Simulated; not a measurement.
# BeRh, a composed functional: a self-consistent calculation at fixed positions

Program: an electronic-structure code (development build), plane waves with its own PAW datasets. The cell is a known structure type with other elements put in, at an estimated volume. It was generated, and needn't be a real material.

## Input

Lengths are in Å, energies in eV and positions fractional. Keys for the starting density, mixing and convergence are left out.

```yaml
crystal:
  lattice:
    - [2.680752, 0.0, 0.0]
    - [0.0, 2.680752, 0.0]
    - [0.0, 0.0, 2.680752]
  atoms:
    - { symbol: Be, position: [0.0, 0.0, 0.0] }
    - { symbol: Rh, position: [0.5, 0.5, 0.5] }
kpoints:
  mp_grid: { grid: [7, 7, 7], shift: [0.0, 0.0, 0.0] }
magnetization:
  spin_polarized: false
scf:
  occupations: { method: fermi_dirac }
  lower_state_search: "off"
hamiltonian:
  pseudopotentials: { kind: paw }
  xc: { exchange: r2scan, correlation: pbe }
basis:
  ecutwfc: 500
```

## Result

- Free energy: -6509.1497 eV per cell, -3254.5748 eV per atom (its zero depends on the PAW datasets)
- Energy extrapolated to zero smearing: -6509.1337 eV per cell
- Valence electrons: 19
- k-points at the start of the run: 20
- Spin: not polarised

Electrons near each atom are the smooth valence density's integral over a sphere (radii in Å: Be 1.31, Rh 1.40). The spheres may overlap, only waves up to 11 Å⁻¹ are summed, and the values aren't ionic charges.

| Atom | Electrons |
|---|---|
| Be 1 | 2.82 |
| Rh 2 | 16.85 |

Long-wave Fourier components of the smooth valence density, as its integral over the cell times exp(-iG·r), in electrons:

| h k l | d, Å | Re | Im |
|---|---|---|---|
| 0 0 1 | 2.681 | -9.24 | 0.00 |
| 0 1 0 | 2.681 | -9.24 | 0.00 |
| 1 0 0 | 2.681 | -9.24 | 0.00 |
| 0 1 1 | 1.896 | 6.10 | 0.00 |
| 0 1 -1 | 1.896 | 6.10 | 0.00 |
| 1 0 1 | 1.896 | 6.10 | 0.00 |
| 1 0 -1 | 1.896 | 6.10 | 0.00 |
| 1 1 0 | 1.896 | 6.10 | 0.00 |
| 1 -1 0 | 1.896 | 6.10 | 0.00 |
| 1 1 1 | 1.548 | -4.18 | 0.00 |
| 1 1 -1 | 1.548 | -4.18 | 0.00 |
| 1 -1 1 | 1.548 | -4.18 | 0.00 |
| 1 -1 -1 | 1.548 | -4.18 | 0.00 |
| 0 0 2 | 1.340 | 2.64 | 0.00 |

This state isn't known to be the ground state.
